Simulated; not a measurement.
# Se4CdIn2, r2SCAN: a self-consistent calculation at fixed positions

Program: an electronic-structure code (development build), plane waves with its own PAW datasets. The cell is a known structure type with other elements put in, at an estimated volume, with no exact symmetry. It was generated, and needn't be a real material.

## Input

Lengths are in Å, energies in eV and positions fractional. Keys for the starting density, mixing and convergence are left out.

```yaml
crystal:
  lattice:
    - [0.02980928, 5.62054746, 0.01176147]
    - [5.83482744, 0.02980928, 0.06848746]
    - [2.86221502, 2.81313912, -5.85817928]
  atoms:
    - { symbol: Se, position: [0.349169, 0.393465, 0.724797] }
    - { symbol: Se, position: [0.62569, 0.101661, 0.242825] }
    - { symbol: Se, position: [0.918424, 0.865289, 0.729878] }
    - { symbol: Se, position: [0.128987, 0.640441, 0.257479] }
    - { symbol: Cd, position: [0.998752, 0.011498, 0.007994] }
    - { symbol: In, position: [0.754148, 0.262514, 0.503306] }
    - { symbol: In, position: [0.506749, 0.481067, 0.998892] }
kpoints:
  mp_grid: { grid: [4, 4, 3], shift: [0.0, 0.0, 0.0] }
magnetization:
  spin_polarized: false
scf:
  occupations: { method: fermi_dirac }
  lower_state_search: "off"
hamiltonian:
  pseudopotentials: { kind: paw }
  xc: r2scan
basis:
  ecutwfc: 500
```

## Result

- Free energy: -41408.6314 eV per cell, -5915.5188 eV per atom (its zero depends on the PAW datasets)
- Energy extrapolated to zero smearing: -41408.6313 eV per cell
- Valence electrons: 110
- k-points at the start of the run: 26
- Spin: not polarised

Electrons near each atom are the smooth valence density's integral over a sphere (radii in Å: Se 1.40, Cd 1.40, In 1.40). The spheres may overlap, only waves up to 11 Å⁻¹ are summed, and the values aren't ionic charges.

| Atom | Electrons |
|---|---|
| Se 1 | 15.14 |
| Se 2 | 15.26 |
| Se 3 | 15.04 |
| Se 4 | 15.14 |
| Cd 5 | 19.04 |
| In 6 | 11.49 |
| In 7 | 11.46 |

Long-wave Fourier components of the smooth valence density, as the integral over the cell of the density times exp(-iG·r), in electrons:

| h k l | d, Å | Re | Im |
|---|---|---|---|
| 0 0 1 | 5.897 | 13.6 | -0.84 |
| 0 1 0 | 5.279 | 6.63 | -8.59 |
| 0 1 1 | 5.180 | 9.82 | 2.15 |
| 1 0 0 | 5.082 | 10.8 | 6.20 |
| 1 0 1 | 5.066 | 9.25 | -4.59 |
| 1 1 1 | 4.068 | 15.5 | -1.14 |
| 1 -1 0 | 4.027 | 14.4 | -0.38 |
| 1 1 0 | 3.379 | 32.6 | 45.3 |
| 1 -1 1 | 3.346 | 29.1 | 44.8 |
| 1 1 2 | 3.319 | 35.1 | -47.9 |
| 1 -1 -1 | 3.305 | 25.7 | -43.8 |
| 0 1 -1 | 3.296 | 7.40 | 9.29 |
| 1 0 -1 | 3.228 | 1.72 | -8.54 |
| 0 1 2 | 3.225 | 2.78 | -15.4 |

This state isn't known to be the ground state.
